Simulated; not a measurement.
# Al12Nb4, a composed functional: a self-consistent calculation at fixed positions

Program: an electronic-structure code (development build), plane waves with its own PAW datasets. The cell is a known structure type with other elements put in, at an estimated volume. It was generated, and needn't be a real material.

## Input

Lengths are in Å, energies in eV and positions fractional. Keys for the starting density, mixing and convergence are left out.

```yaml
crystal:
  lattice:
    - [0.0, 3.64936, 0.0]
    - [8.324277, -1.82468, 0.0]
    - [1.752952, 0.0, -8.332786]
  atoms:
    - { symbol: Al, position: [0.0, 0.0, 0.8491] }
    - { symbol: Al, position: [0.875, 0.75, 0.6494] }
    - { symbol: Al, position: [0.5, 0.0, 0.0991] }
    - { symbol: Al, position: [0.75, 0.5, 0.9497] }
    - { symbol: Nb, position: [0.0, 0.0, 0.3491] }
    - { symbol: Al, position: [0.25, 0.5, 0.6997] }
    - { symbol: Al, position: [0.125, 0.25, 0.5] }
    - { symbol: Nb, position: [0.375, 0.75, 0.8994] }
    - { symbol: Al, position: [0.25, 0.5, 0.1997] }
    - { symbol: Al, position: [0.625, 0.25, 0.75] }
    - { symbol: Al, position: [0.5, 0.0, 0.5991] }
    - { symbol: Nb, position: [0.75, 0.5, 0.4497] }
    - { symbol: Al, position: [0.625, 0.25, 0.275] }
    - { symbol: Al, position: [0.375, 0.75, 0.3994] }
    - { symbol: Nb, position: [0.125, 0.25, 0.0] }
    - { symbol: Al, position: [0.875, 0.75, 0.1494] }
kpoints:
  mp_grid: { grid: [5, 3, 2], shift: [0.0, 0.0, 0.0] }
magnetization:
  spin_polarized: false
scf:
  occupations: { method: gaussian, width: 0.155 }
  lower_state_search: "off"
hamiltonian:
  pseudopotentials: { kind: paw }
  xc: { exchange: b88, correlation: pbe }
basis:
  ecutwfc: 420
```

## Result

- Free energy: -24751.9706 eV per cell, -1546.9982 eV per atom (its zero depends on the PAW datasets)
- Energy extrapolated to zero smearing: -24751.9196 eV per cell
- Valence electrons: 88
- k-points at the start of the run: 16
- Spin: not polarised

Electrons near each atom are the smooth valence density's integral over a sphere (radii in Å: Al 1.40, Nb 1.40). The spheres may overlap, only waves up to 11 Å⁻¹ are summed, and the values aren't ionic charges.

| Atom | Electrons |
|---|---|
| Al 1 | 2.35 |
| Al 2 | 2.32 |
| Al 3 | 2.36 |
| Al 4 | 2.33 |
| Nb 5 | 11.52 |
| Al 6 | 2.32 |
| Al 7 | 2.41 |
| Nb 8 | 11.49 |
| Al 9 | 2.30 |
| Al 10 | 2.31 |
| Al 11 | 2.32 |
| Nb 12 | 11.52 |
| Al 13 | 2.40 |
| Al 14 | 2.34 |
| Nb 15 | 11.46 |
| Al 16 | 2.31 |

Long-wave Fourier components of the smooth valence density, as its integral over the cell times exp(-iG·r), in electrons:

| h k l | d, Å | Re | Im |
|---|---|---|---|
| 0 0 1 | 8.333 | 2.19 | -5.00 |
| 0 1 1 | 6.536 | -1.99 | -5.93 |
| 0 1 -1 | 5.305 | 8.33 | 2.99 |
| 0 0 2 | 4.166 | 14.1 | 20.0 |
| 0 1 2 | 4.064 | -15.5 | -2.68 |
| 0 2 1 | 3.998 | -25.5 | -13.2 |
| 1 0 0 | 3.561 | 7.10 | -2.93 |
| 1 -1 0 | 3.561 | 7.10 | 2.93 |
| 0 1 -2 | 3.434 | -1.54 | -7.46 |
| 0 2 -1 | 3.394 | -23.0 | 11.9 |
| 1 0 1 | 3.329 | 2.01 | -23.8 |
| 1 -1 -1 | 3.329 | 2.01 | 23.8 |
| 0 2 2 | 3.268 | -5.49 | 3.67 |
| 1 0 -1 | 3.223 | -7.80 | -6.75 |

This state isn't known to be the ground state.
